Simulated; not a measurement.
# BaCo2C2O8, a composed functional: a self-consistent calculation at fixed positions

Program: an electronic-structure code (development build), plane waves with its own PAW datasets. The cell is a known structure type with other elements put in, at an estimated volume. It was generated, and needn't be a real material.

## Input

Lengths are in Å, energies in eV and positions fractional. Keys for the starting density, mixing and convergence are left out.

```yaml
crystal:
  lattice:
    - [5.05282415, 0.0, 0.0]
    - [-2.52641258, 4.37587567, 0.0]
    - [0.0, 0.0, 7.99202357]
  atoms:
    - { symbol: Ba, position: [0.0, 0.0, 0.0] }
    - { symbol: Co, position: [0.33333, 0.66667, 0.6528] }
    - { symbol: Co, position: [0.66667, 0.33333, 0.3472] }
    - { symbol: C, position: [0.33333, 0.66667, 0.2551] }
    - { symbol: C, position: [0.66667, 0.33333, 0.7449] }
    - { symbol: O, position: [0.4366, 0.9731, 0.229] }
    - { symbol: O, position: [0.0269, 0.4635, 0.229] }
    - { symbol: O, position: [0.5365, 0.5634, 0.229] }
    - { symbol: O, position: [0.5634, 0.0269, 0.771] }
    - { symbol: O, position: [0.9731, 0.5365, 0.771] }
    - { symbol: O, position: [0.4635, 0.4366, 0.771] }
    - { symbol: O, position: [0.33333, 0.66667, 0.4302] }
    - { symbol: O, position: [0.66667, 0.33333, 0.5698] }
kpoints:
  mp_grid: { grid: [4, 4, 3], shift: [0.0, 0.0, 0.5] }
magnetization:
  spin_polarized: false
scf:
  occupations: { method: fermi_dirac }
  lower_state_search: "off"
hamiltonian:
  pseudopotentials: { kind: paw }
  xc: { exchange: b88, correlation: lda }
basis:
  ecutwfc: 420
```

## Result

- Free energy: -21481.5219 eV per cell, -1652.4248 eV per atom (its zero depends on the PAW datasets)
- Energy extrapolated to zero smearing: -21481.3188 eV per cell
- Valence electrons: 100
- k-points at the start of the run: 10
- Spin: not polarised

Electrons near each atom are the smooth valence density's integral over a sphere (radii in Å: Ba 1.40, Co 1.39, C 1.06, O 0.95). The spheres may overlap, only waves up to 11 Å⁻¹ are summed, and the values aren't ionic charges.

| Atom | Electrons |
|---|---|
| Ba 1 | 7.30 |
| Co 2 | 17.50 |
| Co 3 | 17.50 |
| C 4 | 5.58 |
| C 5 | 5.58 |
| O 6 | 5.90 |
| O 7 | 5.90 |
| O 8 | 5.90 |
| O 9 | 5.90 |
| O 10 | 5.90 |
| O 11 | 5.90 |
| O 12 | 5.88 |
| O 13 | 5.88 |

Long-wave Fourier components of the smooth valence density, as its integral over the cell times exp(-iG·r), in electrons:

| h k l | d, Å | Re | Im |
|---|---|---|---|
| 0 0 1 | 7.992 | -16.4 | 0.00 |
| 1 0 0 | 4.376 | -26.3 | 0.00 |
| 0 1 0 | 4.376 | -26.3 | 0.00 |
| 1 -1 0 | 4.376 | -26.3 | 0.00 |
| 0 0 2 | 3.996 | -32.7 | 0.00 |
| 1 0 1 | 3.838 | 24.5 | 0.00 |
| 1 0 -1 | 3.838 | 8.00 | 0.00 |
| 1 -1 1 | 3.838 | 8.00 | 0.00 |
| 1 -1 -1 | 3.838 | 24.5 | 0.00 |
| 0 1 1 | 3.838 | 8.00 | 0.00 |
| 0 1 -1 | 3.838 | 24.5 | 0.00 |
| 1 0 2 | 2.951 | -0.34 | 0.00 |
| 1 0 -2 | 2.951 | 29.1 | 0.00 |
| 1 -1 2 | 2.951 | 29.1 | 0.00 |

This state isn't known to be the ground state.
